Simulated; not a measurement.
# Cd2Se4O10, PBE: a self-consistent calculation at fixed positions

Program: an electronic-structure code (development build), plane waves with its own PAW datasets. The cell is strained, with displaced atoms. It was generated, and needn't be a real material.

## Input

Lengths are in Å, energies in eV and positions fractional. Keys for the starting density, mixing and convergence are left out.

```yaml
crystal:
  lattice:
    - [4.042079, 5.480728, 0.163909]
    - [4.074377, -5.503624, 0.005541]
    - [2.876661, -0.081823, -5.182234]
  atoms:
    - { symbol: Cd, position: [0.592025, 0.405995, 0.757692] }
    - { symbol: Cd, position: [0.415121, 0.592283, 0.248016] }
    - { symbol: Se, position: [0.290857, 0.00414, 0.356441] }
    - { symbol: Se, position: [0.99911, 0.716961, 0.10483] }
    - { symbol: Se, position: [0.716738, 0.977995, 0.616827] }
    - { symbol: Se, position: [0.005183, 0.301735, 0.86649] }
    - { symbol: O, position: [0.473496, 0.922082, 0.269648] }
    - { symbol: O, position: [0.083835, 0.539321, 0.214833] }
    - { symbol: O, position: [0.527375, 0.083772, 0.727869] }
    - { symbol: O, position: [0.905897, 0.472304, 0.791444] }
    - { symbol: O, position: [0.425916, 0.286128, 0.178391] }
    - { symbol: O, position: [0.731275, 0.594565, 0.304991] }
    - { symbol: O, position: [0.58553, 0.717949, 0.827407] }
    - { symbol: O, position: [0.289777, 0.392864, 0.692062] }
    - { symbol: O, position: [0.086525, 0.919166, 0.245304] }
    - { symbol: O, position: [0.899979, 0.071204, 0.754606] }
kpoints:
  mp_grid: { grid: [3, 3, 4], shift: [0.5, 0.5, 0.0] }
magnetization:
  spin_polarized: false
scf:
  occupations: { method: fermi_dirac }
  lower_state_search: "off"
hamiltonian:
  pseudopotentials: { kind: paw }
  xc: pbe
basis:
  ecutwfc: 420
```

## Result

- Free energy: -44046.2924 eV per cell, -2752.8933 eV per atom (its zero depends on the PAW datasets)
- Energy extrapolated to zero smearing: -44046.2924 eV per cell
- Valence electrons: 164
- k-points at the start of the run: 19
- Spin: not polarised

Electrons near each atom are the smooth valence density's integral over a sphere (radii in Å: Cd 1.40, Se 1.40, O 0.95). The spheres may overlap, only waves up to 11 Å⁻¹ are summed, and the values aren't ionic charges.

| Atom | Electrons |
|---|---|
| Cd 1 | 18.82 |
| Cd 2 | 18.72 |
| Se 3 | 17.39 |
| Se 4 | 17.11 |
| Se 5 | 16.76 |
| Se 6 | 16.83 |
| O 7 | 5.95 |
| O 8 | 5.95 |
| O 9 | 5.71 |
| O 10 | 5.98 |
| O 11 | 5.77 |
| O 12 | 5.77 |
| O 13 | 5.83 |
| O 14 | 5.70 |
| O 15 | 5.84 |
| O 16 | 5.78 |

Long-wave Fourier components of the smooth valence density, as its integral over the cell times exp(-iG·r), in electrons:

| h k l | d, Å | Re | Im |
|---|---|---|---|
| 1 0 0 | 6.032 | -12.8 | 1.66 |
| 0 1 0 | 5.985 | -11.5 | 1.97 |
| 1 -1 0 | 5.490 | 3.56 | -2.29 |
| 0 0 1 | 5.239 | 4.96 | 0.01 |
| 0 1 1 | 5.096 | 18.1 | -1.59 |
| 1 0 1 | 4.996 | -21.2 | 0.95 |
| 1 1 1 | 3.941 | -1.37 | -1.58 |
| 1 -1 -1 | 3.846 | 18.5 | -4.27 |
| 1 -1 1 | 3.737 | -22.0 | -2.85 |
| 1 1 0 | 3.589 | 3.99 | 0.90 |
| 1 0 -1 | 3.376 | 57.4 | -2.64 |
| 0 1 -1 | 3.330 | -58.5 | 2.76 |
| 2 -1 0 | 3.272 | -23.0 | 0.92 |
| 1 -2 0 | 3.250 | -16.7 | 0.09 |

This state isn't known to be the ground state.
